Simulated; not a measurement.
# Te2OsSc6, PBE: a self-consistent calculation at fixed positions

Program: an electronic-structure code (development build), plane waves with its own PAW datasets. The cell matches entry 4344168 of the Crystallography Open Database, at 1.048 times its volume per atom.

## Input

Lengths are in Å, energies in eV and positions fractional. Keys for the starting density, mixing and convergence are left out.

```yaml
crystal:
  lattice:
    - [7.747992, 0.0, 0.0]
    - [-3.873996, 6.709962, 0.0]
    - [0.0, 0.0, 3.925297]
  atoms:
    - { symbol: Te, position: [0.3333, 0.6667, 0.0] }
    - { symbol: Te, position: [0.6667, 0.3333, 0.0] }
    - { symbol: Os, position: [0.0, 0.0, 0.5] }
    - { symbol: Sc, position: [0.6126, 0.0, 0.5] }
    - { symbol: Sc, position: [0.3874, 0.3874, 0.5] }
    - { symbol: Sc, position: [0.0, 0.6126, 0.5] }
    - { symbol: Sc, position: [0.2386, 0.0, 0.0] }
    - { symbol: Sc, position: [0.7614, 0.7614, 0.0] }
    - { symbol: Sc, position: [0.0, 0.2386, 0.0] }
kpoints:
  mp_grid: { grid: [3, 3, 5], shift: [0.0, 0.0, 0.0] }
magnetization:
  spin_polarized: false
scf:
  occupations: { method: fermi_dirac }
  lower_state_search: "off"
hamiltonian:
  pseudopotentials: { kind: paw }
  xc: pbe
basis:
  ecutwfc: 420
```

## Result

- Free energy: -38165.8118 eV per cell, -4240.6458 eV per atom (its zero depends on the PAW datasets)
- Energy extrapolated to zero smearing: -38165.6500 eV per cell
- Valence electrons: 114
- k-points at the start of the run: 12
- Spin: not polarised

Electrons near each atom are the smooth valence density's integral over a sphere (radii in Å: Te 1.40, Os 1.40, Sc 1.40). The spheres may overlap, only waves up to 11 Å⁻¹ are summed, and the values aren't ionic charges.

| Atom | Electrons |
|---|---|
| Te 1 | 14.25 |
| Te 2 | 14.25 |
| Os 3 | 14.91 |
| Sc 4 | 9.47 |
| Sc 5 | 9.47 |
| Sc 6 | 9.47 |
| Sc 7 | 9.66 |
| Sc 8 | 9.66 |
| Sc 9 | 9.66 |

Long-wave Fourier components of the smooth valence density, as its integral over the cell times exp(-iG·r), in electrons:

| h k l | d, Å | Re | Im |
|---|---|---|---|
| 0 1 0 | 6.710 | 6.25 | 0.00 |
| 1 0 0 | 6.710 | 6.25 | 0.00 |
| 1 -1 0 | 6.710 | 6.23 | 0.00 |
| 0 0 1 | 3.925 | 11.3 | 0.00 |
| 1 1 0 | 3.874 | 17.1 | 3.29 |
| 2 -1 0 | 3.874 | 17.1 | -3.29 |
| 1 -2 0 | 3.874 | 17.1 | 3.29 |
| 0 1 1 | 3.388 | -9.01 | 0.00 |
| 0 1 -1 | 3.388 | -9.01 | 0.00 |
| 1 0 1 | 3.388 | -9.01 | 0.00 |
| 1 0 -1 | 3.388 | -9.01 | 0.00 |
| 1 -1 1 | 3.388 | -9.02 | 0.00 |
| 1 -1 -1 | 3.388 | -9.02 | 0.00 |
| 0 2 0 | 3.355 | 1.94 | 0.00 |

This state isn't known to be the ground state.
